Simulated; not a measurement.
# F12Br2Te2, r2SCAN: a self-consistent calculation at fixed positions

Program: an electronic-structure code (development build), plane waves with its own PAW datasets. The cell is a known structure type with other elements put in, then strained and with its atoms displaced. It was generated, and needn't be a real material.

## Input

Lengths are in Å, energies in eV and positions fractional. Keys for the starting density, mixing and convergence are left out.

```yaml
crystal:
  lattice:
    - [5.600986, -0.124751, -0.012862]
    - [-0.1343, 5.744373, -0.015341]
    - [-1.806548, 0.017225, 8.427501]
  atoms:
    - { symbol: F, position: [0.372113, 0.066118, 0.298916] }
    - { symbol: F, position: [0.654885, 0.55005, 0.699201] }
    - { symbol: F, position: [0.814394, 0.892843, 0.420915] }
    - { symbol: F, position: [0.184295, 0.408925, 0.577448] }
    - { symbol: F, position: [0.723709, 0.444511, 0.395756] }
    - { symbol: F, position: [0.28744, 0.959257, 0.632321] }
    - { symbol: F, position: [0.266012, 0.002724, 0.930273] }
    - { symbol: F, position: [0.722759, 0.489875, 0.055441] }
    - { symbol: F, position: [0.199635, 0.455733, 0.921942] }
    - { symbol: F, position: [0.835057, 0.919477, 0.063973] }
    - { symbol: Br, position: [0.484211, 0.274743, 0.658152] }
    - { symbol: Br, position: [0.560543, 0.773965, 0.331122] }
    - { symbol: Te, position: [0.2541, 0.250555, 0.095089] }
    - { symbol: Te, position: [0.752137, 0.756102, 0.902199] }
    - { symbol: F, position: [0.2242, 0.548713, 0.231702] }
    - { symbol: F, position: [0.758211, 0.053423, 0.777659] }
kpoints:
  mp_grid: { grid: [4, 3, 2], shift: [0.5, 0.0, 0.5] }
magnetization:
  spin_polarized: false
scf:
  occupations: { method: fermi_dirac }
  lower_state_search: "off"
hamiltonian:
  pseudopotentials: { kind: paw }
  xc: r2scan
basis:
  ecutwfc: 500
```

## Result

- Free energy: -29274.2868 eV per cell, -1829.6429 eV per atom (its zero depends on the PAW datasets)
- Energy extrapolated to zero smearing: -29274.1993 eV per cell
- Valence electrons: 130
- k-points at the start of the run: 12
- Spin: not polarised

Electrons near each atom are the smooth valence density's integral over a sphere (radii in Å: F 0.96, Br 1.40, Te 1.40). The spheres may overlap, only waves up to 11 Å⁻¹ are summed, and the values aren't ionic charges.

| Atom | Electrons |
|---|---|
| F 1 | 6.73 |
| F 2 | 6.80 |
| F 3 | 6.83 |
| F 4 | 6.61 |
| F 5 | 6.57 |
| F 6 | 6.61 |
| F 7 | 6.69 |
| F 8 | 6.70 |
| F 9 | 6.76 |
| F 10 | 6.95 |
| Br 11 | 6.43 |
| Br 12 | 6.99 |
| Te 13 | 14.24 |
| Te 14 | 15.00 |
| F 15 | 6.70 |
| F 16 | 6.74 |

Long-wave Fourier components of the smooth valence density, as its integral over the cell times exp(-iG·r), in electrons:

| h k l | d, Å | Re | Im |
|---|---|---|---|
| 0 0 1 | 8.423 | 18.2 | 1.89 |
| 0 1 0 | 5.740 | -0.80 | -0.09 |
| 1 0 0 | 5.470 | -10.3 | 1.31 |
| 1 0 -1 | 5.108 | 18.0 | -1.07 |
| 0 1 -1 | 4.755 | 5.12 | -2.08 |
| 0 1 1 | 4.731 | -2.49 | 4.41 |
| 0 0 2 | 4.212 | 6.83 | 1.85 |
| 1 0 1 | 4.199 | -2.53 | -1.72 |
| 1 -1 0 | 4.053 | 29.9 | -3.76 |
| 1 -1 -1 | 3.893 | 16.5 | 0.64 |
| 1 1 0 | 3.872 | -30.2 | 1.60 |
| 1 1 -1 | 3.743 | -14.9 | -0.38 |
| 1 0 -2 | 3.742 | 35.5 | 1.67 |
| 1 -1 1 | 3.452 | 17.4 | 3.78 |

This state isn't known to be the ground state.
